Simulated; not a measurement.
# Cs2Cu4Br6, PBEsol: a self-consistent calculation at fixed positions

Program: an electronic-structure code (development build), plane waves with its own PAW datasets. The cell is a slab in vacuum. It was generated, and needn't be a real material.

## Input

Lengths are in Å, energies in eV and positions fractional. Keys for the starting density, mixing and convergence are left out.

```yaml
crystal:
  lattice:
    - [8.109838, 0.0, 0.0]
    - [-1.573464, 7.921849, 0.0]
    - [0.0, 0.0, 21.52967273]
  atoms:
    - { symbol: Cs, position: [0.67132, 0.345141, 0.46352769] }
    - { symbol: Cs, position: [0.318787, 0.690638, 0.60234995] }
    - { symbol: Cu, position: [0.829267, 0.82424, 0.53107103] }
    - { symbol: Cu, position: [0.146007, 0.145324, 0.39480396] }
    - { symbol: Cu, position: [0.137901, 0.146783, 0.53215352] }
    - { symbol: Cu, position: [0.859863, 0.845403, 0.39904583] }
    - { symbol: Br, position: [0.121574, 0.874029, 0.46865905] }
    - { symbol: Br, position: [0.879301, 0.10721, 0.59782557] }
    - { symbol: Br, position: [0.611173, 0.834265, 0.4658682] }
    - { symbol: Br, position: [0.386969, 0.161867, 0.60519604] }
    - { symbol: Br, position: [0.833793, 0.604306, 0.60090452] }
    - { symbol: Br, position: [0.145892, 0.377523, 0.47259393] }
kpoints:
  mp_grid: { grid: [3, 3, 1], shift: [0.5, 0.5, 0.0] }
magnetization:
  spin_polarized: false
scf:
  occupations: { method: fermi_dirac }
  lower_state_search: "off"
hamiltonian:
  pseudopotentials: { kind: paw }
  xc: pbesol
efield:
  axis: 3
  dipole_correction: true
  amplitude: -0.256
basis:
  ecutwfc: 420
```

## Result

- Free energy: -53950.1294 eV per cell, -4495.8441 eV per atom (its zero depends on the PAW datasets)
- Energy extrapolated to zero smearing: -53950.0304 eV per cell
- Valence electrons: 136
- k-points at the start of the run: 5
- Spin: not polarised

Electrons near each atom are the smooth valence density's integral over a sphere (radii in Å: Cs 1.40, Cu 1.40, Br 1.40). The spheres may overlap, only waves up to 11 Å⁻¹ are summed, and the values aren't ionic charges.

| Atom | Electrons |
|---|---|
| Cs 1 | 6.65 |
| Cs 2 | 6.66 |
| Cu 3 | 18.55 |
| Cu 4 | 18.06 |
| Cu 5 | 18.52 |
| Cu 6 | 18.12 |
| Br 7 | 6.06 |
| Br 8 | 6.04 |
| Br 9 | 6.13 |
| Br 10 | 6.03 |
| Br 11 | 6.08 |
| Br 12 | 6.14 |

Long-wave Fourier components of the smooth valence density, as its integral over the cell times exp(-iG·r), in electrons:

| h k l | d, Å | Re | Im |
|---|---|---|---|
| 0 0 1 | 21.530 | -120 | -3.47 |
| 0 0 2 | 10.765 | 77.7 | 5.34 |
| 1 0 0 | 7.954 | 42.9 | 2.01 |
| 0 1 0 | 7.922 | 39.9 | 3.02 |
| 1 0 1 | 7.462 | -37.6 | -11.9 |
| 1 0 -1 | 7.462 | -38.3 | 6.98 |
| 0 1 1 | 7.434 | -35.8 | -11.4 |
| 0 1 -1 | 7.434 | -34.1 | 5.58 |
| 0 0 3 | 7.177 | -28.8 | -3.73 |
| 1 0 2 | 6.397 | 24.4 | 16.7 |
| 1 0 -2 | 6.397 | 25.7 | -9.71 |
| 0 1 2 | 6.380 | 23.3 | 14.4 |
| 0 1 -2 | 6.380 | 20.9 | -9.41 |
| 1 -1 0 | 6.255 | 67.1 | -2.50 |

This state isn't known to be the ground state.
